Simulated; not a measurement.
# SeY, a composed functional: a self-consistent calculation at fixed positions

Program: an electronic-structure code (development build), plane waves with its own PAW datasets. The cell is a known structure type with other elements put in, at an estimated volume. It was generated, and needn't be a real material.

## Input

Lengths are in Å, energies in eV and positions fractional. Keys for the starting density, mixing and convergence are left out.

```yaml
crystal:
  lattice:
    - [0.0, 2.959306, 2.959306]
    - [2.959306, 0.0, 2.959306]
    - [2.959306, 2.959306, 0.0]
  atoms:
    - { symbol: Se, position: [0.5, 0.5, 0.5] }
    - { symbol: "Y", position: [0.0, 0.0, 0.0] }
kpoints:
  mp_grid: { grid: [5, 5, 5], shift: [0.0, 0.0, 0.0] }
magnetization:
  spin_polarized: false
scf:
  occupations: { method: fermi_dirac, width: 0.0262 }
  lower_state_search: "off"
hamiltonian:
  pseudopotentials: { kind: paw }
  xc: { exchange: r2scan, correlation: pbe }
basis:
  ecutwfc: 500
```

## Result

- Free energy: -9341.0088 eV per cell, -4670.5044 eV per atom (its zero depends on the PAW datasets)
- Energy extrapolated to zero smearing: -9341.0045 eV per cell
- Valence electrons: 27
- k-points at the start of the run: 10
- Spin: not polarised

Electrons near each atom are the smooth valence density's integral over a sphere (radii in Å: Se 1.40, Y 1.40). The spheres may overlap, only waves up to 11 Å⁻¹ are summed, and the values aren't ionic charges.

| Atom | Electrons |
|---|---|
| Se 1 | 15.25 |
| Y 2 | 8.75 |

Long-wave Fourier components of the smooth valence density, as its integral over the cell times exp(-iG·r), in electrons:

| h k l | d, Å | Re | Im |
|---|---|---|---|
| 0 0 1 | 3.417 | -5.86 | 0.00 |
| 0 1 0 | 3.417 | -5.86 | 0.00 |
| 1 0 0 | 3.417 | -5.86 | 0.00 |
| 1 1 1 | 3.417 | -5.86 | 0.00 |
| 0 1 1 | 2.959 | 15.9 | 0.00 |
| 1 0 1 | 2.959 | 15.9 | 0.00 |
| 1 1 0 | 2.959 | 15.9 | 0.00 |
| 0 1 -1 | 2.092 | 11.2 | 0.00 |
| 1 0 -1 | 2.092 | 11.2 | 0.00 |
| 1 1 2 | 2.092 | 11.2 | 0.00 |
| 1 2 1 | 2.092 | 11.2 | 0.00 |
| 1 -1 0 | 2.092 | 11.2 | 0.00 |
| 2 1 1 | 2.092 | 11.2 | 0.00 |
| 0 1 2 | 1.784 | -4.61 | 0.00 |

This state isn't known to be the ground state.
